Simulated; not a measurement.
# N4Pd7, r2SCAN: a self-consistent calculation at fixed positions

Program: an electronic-structure code (development build), plane waves with its own PAW datasets. The system is an isolated atom, molecule or cluster in a periodic box.

## Input

Lengths are in Å, energies in eV and positions fractional. Keys for the starting density, mixing and convergence are left out.

```yaml
crystal:
  lattice:
    - [13.274315, 0.0, 0.0]
    - [0.0, 12.104019, 0.0]
    - [0.0, 0.0, 11.570878]
  atoms:
    - { symbol: "N", position: [0.42276029, 0.507570483, 0.501094269] }
    - { symbol: Pd, position: [0.397698816, 0.347889856, 0.503935146] }
    - { symbol: Pd, position: [0.452782617, 0.652110144, 0.503433043] }
    - { symbol: Pd, position: [0.348771122, 0.515928271, 0.628606143] }
    - { symbol: Pd, position: [0.318121587, 0.536216482, 0.401717733] }
    - { symbol: Pd, position: [0.513028932, 0.489823957, 0.363919244] }
    - { symbol: "N", position: [0.317219036, 0.364280201, 0.636080756] }
    - { symbol: Pd, position: [0.544577538, 0.472493872, 0.61373697] }
    - { symbol: "N", position: [0.539991194, 0.644721328, 0.378741314] }
    - { symbol: "N", position: [0.682780964, 0.489032405, 0.573968137] }
    - { symbol: Pd, position: [0.660545242, 0.618152675, 0.472592805] }
kpoints:
  mp_grid: { grid: [1, 1, 1], shift: [0.0, 0.0, 0.0] }
magnetization:
  spin_polarized: false
scf:
  occupations: { method: fermi_dirac }
  lower_state_search: "off"
hamiltonian:
  pseudopotentials: { kind: paw }
  xc: r2scan
basis:
  ecutwfc: 500
```

## Result

- Free energy: -50416.6000 eV per cell, -4583.3273 eV per atom (its zero depends on the PAW datasets)
- Energy extrapolated to zero smearing: -50416.3847 eV per cell
- Valence electrons: 146
- k-points at the start of the run: 1
- Spin: not polarised

Electrons near each atom are the smooth valence density's integral over a sphere (radii in Å: N 1.02, Pd 1.40). The spheres may overlap, only waves up to 11 Å⁻¹ are summed, and the values aren't ionic charges.

| Atom | Electrons |
|---|---|
| N 1 | 5.61 |
| Pd 2 | 17.64 |
| Pd 3 | 18.05 |
| Pd 4 | 18.03 |
| Pd 5 | 17.55 |
| Pd 6 | 17.57 |
| N 7 | 4.71 |
| Pd 8 | 17.46 |
| N 9 | 4.91 |
| N 10 | 4.60 |
| Pd 11 | 17.40 |

Long-wave Fourier components of the smooth valence density, as its integral over the cell times exp(-iG·r), in electrons:

| h k l | d, Å | Re | Im |
|---|---|---|---|
| 1 0 0 | 13.274 | -105 | -25.7 |
| 0 1 0 | 12.104 | -118 | 13.3 |
| 0 0 1 | 11.571 | -119 | 1.35 |
| 1 1 0 | 8.944 | 71.9 | 11.5 |
| 1 -1 0 | 8.944 | 96.1 | 30.2 |
| 1 0 1 | 8.722 | 89.2 | 19.6 |
| 1 0 -1 | 8.722 | 81.1 | 18.2 |
| 0 1 1 | 8.364 | 103 | -14.5 |
| 0 1 -1 | 8.364 | 83.9 | -11.0 |
| 1 1 1 | 7.076 | -62.7 | -6.72 |
| 1 1 -1 | 7.076 | -47.0 | -5.29 |
| 1 -1 1 | 7.076 | -73.6 | -22.8 |
| 1 -1 -1 | 7.076 | -81.7 | -24.5 |
| 2 0 0 | 6.637 | 25.4 | 28.0 |

This state isn't known to be the ground state.
